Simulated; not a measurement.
# W2BiCuO8, r2SCAN: a self-consistent calculation at fixed positions

Program: an electronic-structure code (development build), plane waves with its own PAW datasets. The cell is disordered. It was generated, and needn't be a real material.

## Input

Lengths are in Å, energies in eV and positions fractional. Keys for the starting density, mixing and convergence are left out.

```yaml
crystal:
  lattice:
    - [5.489282, 0.527661, 1.324799]
    - [0.68038, 5.347837, -0.489807]
    - [0.294562, 0.656103, 5.807186]
  atoms:
    - { symbol: W, position: [0.186663, 0.76894, 0.389612] }
    - { symbol: W, position: [0.711949, 0.541728, 0.681961] }
    - { symbol: Bi, position: [0.462188, 0.255933, 0.17244] }
    - { symbol: Cu, position: [0.197528, 0.450112, 0.821807] }
    - { symbol: O, position: [0.114062, 0.133716, 0.117727] }
    - { symbol: O, position: [0.852527, 0.009586, 0.748527] }
    - { symbol: O, position: [0.881287, 0.239635, 0.964932] }
    - { symbol: O, position: [0.820702, 0.021058, 0.269351] }
    - { symbol: O, position: [0.048229, 0.853995, 0.986518] }
    - { symbol: O, position: [0.118259, 0.219081, 0.53182] }
    - { symbol: O, position: [0.528867, 0.948262, 0.486339] }
    - { symbol: O, position: [0.796036, 0.677565, 0.244812] }
kpoints:
  mp_grid: { grid: [4, 4, 3], shift: [0.0, 0.0, 0.0] }
magnetization:
  spin_polarized: false
scf:
  occupations: { method: methfessel_paxton, width: 0.0177 }
  lower_state_search: "off"
hamiltonian:
  pseudopotentials: { kind: paw }
  xc: r2scan
basis:
  ecutwfc: 500
```

## Result

- Free energy: -44346.1310 eV per cell, -3695.5109 eV per atom (its zero depends on the PAW datasets)
- Energy extrapolated to zero smearing: -44346.1309 eV per cell
- Valence electrons: 110
- k-points at the start of the run: 26
- Spin: not polarised

Electrons near each atom are the smooth valence density's integral over a sphere (radii in Å: W 1.40, Bi 1.40, Cu 1.40, O 0.95). The spheres may overlap, only waves up to 11 Å⁻¹ are summed, and the values aren't ionic charges.

| Atom | Electrons |
|---|---|
| W 1 | 11.64 |
| W 2 | 11.61 |
| Bi 3 | 12.70 |
| Cu 4 | 18.17 |
| O 5 | 5.45 |
| O 6 | 5.30 |
| O 7 | 5.46 |
| O 8 | 5.36 |
| O 9 | 5.29 |
| O 10 | 5.43 |
| O 11 | 5.39 |
| O 12 | 5.31 |

Long-wave Fourier components of the smooth valence density, as the integral over the cell of the density times exp(-iG·r), in electrons:

| h k l | d, Å | Re | Im |
|---|---|---|---|
| 0 0 1 | 5.596 | 3.28 | 1.34 |
| 1 0 0 | 5.324 | 14.8 | -8.34 |
| 0 1 0 | 5.309 | -4.27 | -8.26 |
| 1 0 1 | 4.581 | 8.40 | 5.33 |
| 1 1 0 | 4.185 | -1.74 | 12.8 |
| 0 1 -1 | 3.912 | -7.45 | 6.93 |
| 0 1 1 | 3.794 | -1.75 | -35.9 |
| 1 1 1 | 3.739 | 6.68 | 5.78 |
| 1 -1 0 | 3.442 | 9.42 | 5.52 |
| 1 0 -1 | 3.395 | 5.47 | -11.0 |
| 1 -1 1 | 3.249 | -13.0 | 3.25 |
| 1 1 -1 | 3.064 | 1.18 | 15.9 |
| 1 0 2 | 2.841 | 17.7 | 2.82 |
| 0 0 2 | 2.798 | -12.0 | 4.49 |

This state isn't known to be the ground state.
